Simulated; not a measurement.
# Sb6Si2, PBE: a self-consistent calculation at fixed positions

Program: an electronic-structure code (development build), plane waves with its own PAW datasets. The cell is a known structure type with other elements put in, at an estimated volume. It was generated, and needn't be a real material.

## Input

Lengths are in Å, energies in eV and positions fractional. Keys for the starting density, mixing and convergence are left out.

```yaml
crystal:
  lattice:
    - [6.36134, 0.0, 0.0]
    - [-3.18067, 5.509084, 0.0]
    - [0.0, 0.0, 6.779371]
  atoms:
    - { symbol: Sb, position: [0.03, 0.37, 0.25] }
    - { symbol: Sb, position: [0.66, 0.03, 0.75] }
    - { symbol: Sb, position: [0.63, 0.66, 0.25] }
    - { symbol: Sb, position: [0.97, 0.63, 0.75] }
    - { symbol: Sb, position: [0.34, 0.97, 0.25] }
    - { symbol: Sb, position: [0.37, 0.34, 0.75] }
    - { symbol: Si, position: [0.3333, 0.6667, 0.25] }
    - { symbol: Si, position: [0.6666, 0.3333, 0.75] }
kpoints:
  mp_grid: { grid: [3, 3, 3], shift: [0.0, 0.0, 0.5] }
magnetization:
  spin_polarized: false
scf:
  occupations: { method: gaussian, width: 0.2864 }
  lower_state_search: "off"
hamiltonian:
  pseudopotentials: { kind: paw }
  xc: pbe
basis:
  ecutwfc: 420
```

## Result

- Free energy: -40149.3753 eV per cell, -5018.6719 eV per atom (its zero depends on the PAW datasets)
- Energy extrapolated to zero smearing: -40149.2130 eV per cell
- Valence electrons: 98
- k-points at the start of the run: 10
- Spin: not polarised

Electrons near each atom are the smooth valence density's integral over a sphere (radii in Å: Sb 1.40, Si 1.40). The spheres may overlap, only waves up to 11 Å⁻¹ are summed, and the values aren't ionic charges.

| Atom | Electrons |
|---|---|
| Sb 1 | 13.47 |
| Sb 2 | 13.47 |
| Sb 3 | 13.47 |
| Sb 4 | 13.47 |
| Sb 5 | 13.47 |
| Sb 6 | 13.47 |
| Si 7 | 6.18 |
| Si 8 | 6.18 |

Long-wave Fourier components of the smooth valence density, as its integral over the cell times exp(-iG·r), in electrons:

| h k l | d, Å | Re | Im |
|---|---|---|---|
| 0 1 0 | 5.509 | -8.75 | 0.00 |
| 1 0 0 | 5.509 | -8.75 | 0.00 |
| 1 -1 0 | 5.509 | -8.75 | 0.00 |
| 0 1 1 | 4.275 | 10.7 | 0.00 |
| 0 1 -1 | 4.275 | -10.7 | 0.00 |
| 1 0 1 | 4.275 | -10.7 | 0.00 |
| 1 0 -1 | 4.275 | 10.7 | 0.00 |
| 1 -1 1 | 4.275 | 10.7 | 0.00 |
| 1 -1 -1 | 4.275 | -10.7 | 0.00 |
| 0 0 2 | 3.390 | -61.5 | 0.00 |
| 1 1 0 | 3.181 | -23.7 | 0.00 |
| 1 -2 0 | 3.181 | -23.7 | 0.00 |
| 2 -1 0 | 3.181 | -23.7 | 0.00 |
| 0 1 2 | 2.887 | 5.24 | 0.00 |

This state isn't known to be the ground state.
